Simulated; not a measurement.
# LaRbO2, r2SCAN: a self-consistent calculation at fixed positions

Program: an electronic-structure code (development build), plane waves with its own PAW datasets. The cell is strained, with displaced atoms. It was generated, and needn't be a real material.

## Input

Lengths are in Å, energies in eV and positions fractional. Keys for the starting density, mixing and convergence are left out.

```yaml
crystal:
  lattice:
    - [3.71902, -0.00072, 0.066535]
    - [-1.860134, 3.169495, -0.079093]
    - [0.116912, -2.205404, 6.538072]
  atoms:
    - { symbol: La, position: [0.479872, 0.972629, 0.497548] }
    - { symbol: Rb, position: [0.019752, 0.002022, 0.995102] }
    - { symbol: O, position: [0.218422, 0.451443, 0.661153] }
    - { symbol: O, position: [0.784966, 0.561972, 0.332585] }
kpoints:
  mp_grid: { grid: [6, 6, 3], shift: [0.0, 0.0, 0.5] }
magnetization:
  spin_polarized: false
scf:
  occupations: { method: fermi_dirac }
  lower_state_search: "off"
hamiltonian:
  pseudopotentials: { kind: paw }
  xc: r2scan
basis:
  ecutwfc: 500
```

## Result

- Free energy: -10685.6585 eV per cell, -2671.4146 eV per atom (its zero depends on the PAW datasets)
- Energy extrapolated to zero smearing: -10685.6585 eV per cell
- Valence electrons: 32
- k-points at the start of the run: 56
- Spin: not polarised

Electrons near each atom are the smooth valence density's integral over a sphere (radii in Å: La 1.40, Rb 1.40, O 0.95). The spheres may overlap, only waves up to 11 Å⁻¹ are summed, and the values aren't ionic charges.

| Atom | Electrons |
|---|---|
| La 1 | 8.40 |
| Rb 2 | 7.49 |
| O 3 | 5.71 |
| O 4 | 5.70 |

Long-wave Fourier components of the smooth valence density, as the integral over the cell of the density times exp(-iG·r), in electrons:

| h k l | d, Å | Re | Im |
|---|---|---|---|
| 0 0 1 | 6.502 | -7.29 | -0.03 |
| 0 0 2 | 3.251 | 4.52 | 0.24 |
| 1 0 0 | 3.173 | 2.04 | -1.14 |
| 0 1 -1 | 3.142 | 1.92 | -0.98 |
| 1 -1 0 | 3.141 | 1.34 | -0.25 |
| 1 -1 1 | 3.087 | -0.12 | -0.92 |
| 1 0 -1 | 3.032 | -0.52 | 0.07 |
| 0 1 0 | 2.988 | -0.53 | 1.00 |
| 1 0 1 | 2.700 | 13.3 | 0.19 |
| 0 1 -2 | 2.692 | 13.3 | -0.33 |
| 1 -1 -1 | 2.625 | 13.2 | -0.60 |
| 1 -1 2 | 2.534 | 6.70 | 0.34 |
| 1 0 -2 | 2.458 | 6.16 | -1.12 |
| 0 1 1 | 2.426 | 6.27 | -0.57 |

This state isn't known to be the ground state.
